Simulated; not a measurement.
# TlNp3, r2SCAN +U with spin-orbit coupling: a self-consistent calculation at fixed positions

Program: an electronic-structure code (development build), plane waves with its own PAW datasets. The cell matches entry 1522519 of the Crystallography Open Database, at 1.009 times its volume per atom.

## Input

Lengths are in Å, energies in eV and positions fractional. Keys for the starting density, mixing and convergence are left out.

```yaml
crystal:
  lattice:
    - [4.725481, 0.0, 0.0]
    - [0.0, 4.725481, 0.0]
    - [0.0, 0.0, 4.725481]
  atoms:
    - { symbol: Tl, position: [0.0, 0.0, 0.0] }
    - { symbol: Np, position: [0.0, 0.5, 0.5] }
    - { symbol: Np, position: [0.5, 0.0, 0.5] }
    - { symbol: Np, position: [0.5, 0.5, 0.0] }
kpoints:
  mp_grid: { grid: [4, 4, 4], shift: [0.0, 0.0, 0.0] }
magnetization:
  noncollinear: true
  spin_orbit: true
scf:
  occupations: { method: fermi_dirac }
hamiltonian:
  pseudopotentials: { kind: paw_fr }
  xc: r2scan
  hubbard:
    projectors: all-electron-ortho-atomic
    sites: [{ species: Np, l: f, u_eff: 7.14 }]
basis:
  ecutwfc: 500
```

## Result

- Free energy: -55044.4568 eV per cell, -13761.1142 eV per atom (its zero depends on the PAW datasets)
- Energy extrapolated to zero smearing: -55044.3780 eV per cell
- Valence electrons: 58
- k-points at the start of the run: 36 (the crystal's symmetry wasn't imposed)
- Spin: spinor wavefunctions, with every site's spin moment under 0.01 μB

Electrons near each atom are the smooth valence density's integral over a sphere (radii in Å: Tl 1.40, Np 1.40). The spheres may overlap, only waves up to 11 Å⁻¹ are summed, and the values aren't ionic charges.

| Atom | Electrons |
|---|---|
| Tl 1 | 11.58 |
| Np 2 | 12.20 |
| Np 3 | 12.20 |
| Np 4 | 12.20 |

Eigenvalues of the Hubbard occupation matrices (spin and orbital together):

- Np 2 5f: 0.01 0.01 0.01 0.01 0.01 0.01 0.01 0.01 0.01 0.01 0.97 0.97 0.97 0.97
- Np 3 5f: 0.01 0.01 0.01 0.01 0.01 0.01 0.01 0.01 0.01 0.01 0.97 0.97 0.97 0.97
- Np 4 5f: 0.01 0.01 0.01 0.01 0.01 0.01 0.01 0.01 0.01 0.01 0.97 0.97 0.97 0.97

Long-wave Fourier components of the smooth valence density, as the integral over the cell of the density times exp(-iG·r), in electrons:

| h k l | d, Å | Re | Im |
|---|---|---|---|
| 0 0 1 | 4.726 | -0.49 | 0.00 |
| 0 1 0 | 4.726 | -0.49 | 0.00 |
| 1 0 0 | 4.726 | -0.49 | 0.00 |
| 0 1 1 | 3.341 | 0.29 | 0.00 |
| 0 1 -1 | 3.341 | 0.28 | 0.00 |
| 1 0 1 | 3.341 | 0.29 | 0.00 |
| 1 0 -1 | 3.341 | 0.29 | 0.00 |
| 1 1 0 | 3.341 | 0.29 | 0.00 |
| 1 -1 0 | 3.341 | 0.29 | 0.00 |
| 1 1 1 | 2.728 | 23.1 | 0.00 |
| 1 1 -1 | 2.728 | 23.1 | 0.00 |
| 1 -1 1 | 2.728 | 23.1 | 0.00 |
| 1 -1 -1 | 2.728 | 23.1 | 0.00 |
| 0 0 2 | 2.363 | 18.1 | 0.00 |

This state isn't known to be the ground state. An open f shell has many self-consistent states, and a run often ends in a higher one.
